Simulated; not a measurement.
# TmS2Rb, r2SCAN: a self-consistent calculation at fixed positions

Program: an electronic-structure code (development build), plane waves with its own PAW datasets. The cell is a known structure type with other elements put in, at an estimated volume. It was generated, and needn't be a real material.

## Input

Lengths are in Å, energies in eV and positions fractional. Keys for the starting density, mixing and convergence are left out.

```yaml
crystal:
  lattice:
    - [4.206274, 0.0, 0.0]
    - [-2.103137, 3.642745, 0.0]
    - [-2.103137, 1.214248, 7.483692]
  atoms:
    - { symbol: Tm, position: [0.5, 0.5, 0.5] }
    - { symbol: S, position: [0.2337, 0.7663, 0.7011] }
    - { symbol: S, position: [0.7663, 0.2337, 0.2989] }
    - { symbol: Rb, position: [0.0, 0.0, 0.0] }
kpoints:
  mp_grid: { grid: [5, 5, 3], shift: [0.5, 0.5, 0.0] }
magnetization:
  spin_polarized: false
scf:
  occupations: { method: fermi_dirac }
  lower_state_search: standard
hamiltonian:
  pseudopotentials: { kind: paw }
  xc: r2scan
basis:
  ecutwfc: 500
```

## Result

- Free energy: -18019.0175 eV per cell, -4504.7544 eV per atom (its zero depends on the PAW datasets)
- Energy extrapolated to zero smearing: -18018.8467 eV per cell
- Valence electrons: 44
- k-points at the start of the run: 24
- Spin: not polarised

Electrons near each atom are the smooth valence density's integral over a sphere (radii in Å: Tm 1.40, S 1.32, Rb 1.40). The spheres may overlap, only waves up to 11 Å⁻¹ are summed, and the values aren't ionic charges.

| Atom | Electrons |
|---|---|
| Tm 1 | 20.67 |
| S 2 | 5.31 |
| S 3 | 5.31 |
| Rb 4 | 7.48 |

Long-wave Fourier components of the smooth valence density, as its integral over the cell times exp(-iG·r), in electrons:

| h k l | d, Å | Re | Im |
|---|---|---|---|
| 0 0 1 | 7.484 | -16.8 | 0.00 |
| 0 0 2 | 3.742 | 16.7 | 0.00 |
| 0 1 0 | 3.596 | -11.3 | 0.00 |
| 1 0 0 | 3.596 | -11.3 | 0.00 |
| 1 -1 -1 | 3.596 | -11.3 | 0.00 |
| 0 1 1 | 3.465 | 15.3 | 0.00 |
| 1 0 -1 | 3.465 | 15.3 | 0.00 |
| 1 -1 0 | 3.465 | 15.3 | 0.00 |
| 0 1 -1 | 3.056 | 25.2 | 0.00 |
| 1 0 1 | 3.056 | 25.2 | 0.00 |
| 1 -1 -2 | 3.056 | 25.2 | 0.00 |
| 0 1 2 | 2.829 | -8.98 | 0.00 |
| 1 -1 1 | 2.829 | -8.98 | 0.00 |
| 1 0 -2 | 2.829 | -8.98 | 0.00 |

This state isn't known to be the ground state.
